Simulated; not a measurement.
# Zn3Ce, a composed functional: a self-consistent calculation at fixed positions

Program: an electronic-structure code (development build), plane waves with its own PAW datasets. The cell is a known structure type with other elements put in, at an estimated volume. It was generated, and needn't be a real material.

## Input

Lengths are in Å, energies in eV and positions fractional. Keys for the starting density, mixing and convergence are left out.

```yaml
crystal:
  lattice:
    - [3.980361, 0.0, 0.0]
    - [0.0, 3.980361, 0.0]
    - [0.0, 0.0, 3.980361]
  atoms:
    - { symbol: Zn, position: [0.0, 0.5, 0.5] }
    - { symbol: Zn, position: [0.5, 0.0, 0.5] }
    - { symbol: Zn, position: [0.5, 0.5, 0.0] }
    - { symbol: Ce, position: [0.0, 0.0, 0.0] }
kpoints:
  mp_grid: { grid: [5, 5, 5], shift: [0.0, 0.0, 0.0] }
magnetization:
  spin_polarized: false
scf:
  occupations: { method: cold, width: 0.0548 }
  lower_state_search: "off"
hamiltonian:
  pseudopotentials: { kind: paw }
  xc: { exchange: pbe, correlation: pbe }
basis:
  ecutwfc: 420
```

## Result

- Free energy: -16531.5287 eV per cell, -4132.8822 eV per atom (its zero depends on the PAW datasets)
- Energy extrapolated to zero smearing: -16531.5299 eV per cell
- Valence electrons: 48
- k-points at the start of the run: 10
- Spin: not polarised

Electrons near each atom are the smooth valence density's integral over a sphere (radii in Å: Zn 1.40, Ce 1.40). The spheres may overlap, only waves up to 11 Å⁻¹ are summed, and the values aren't ionic charges.

| Atom | Electrons |
|---|---|
| Zn 1 | 11.48 |
| Zn 2 | 11.48 |
| Zn 3 | 11.48 |
| Ce 4 | 9.70 |

Long-wave Fourier components of the smooth valence density, as its integral over the cell times exp(-iG·r), in electrons:

| h k l | d, Å | Re | Im |
|---|---|---|---|
| 0 0 1 | 3.980 | -2.85 | 0.00 |
| 0 1 0 | 3.980 | -2.85 | 0.00 |
| 1 0 0 | 3.980 | -2.85 | 0.00 |
| 0 1 1 | 2.814 | -4.13 | 0.00 |
| 0 1 -1 | 2.814 | -4.13 | 0.00 |
| 1 0 1 | 2.814 | -4.13 | 0.00 |
| 1 0 -1 | 2.814 | -4.13 | 0.00 |
| 1 1 0 | 2.814 | -4.13 | 0.00 |
| 1 -1 0 | 2.814 | -4.13 | 0.00 |
| 1 1 1 | 2.298 | 23.6 | 0.00 |
| 1 1 -1 | 2.298 | 23.6 | 0.00 |
| 1 -1 1 | 2.298 | 23.6 | 0.00 |
| 1 -1 -1 | 2.298 | 23.6 | 0.00 |
| 0 0 2 | 1.990 | 20.4 | 0.00 |

This state isn't known to be the ground state.
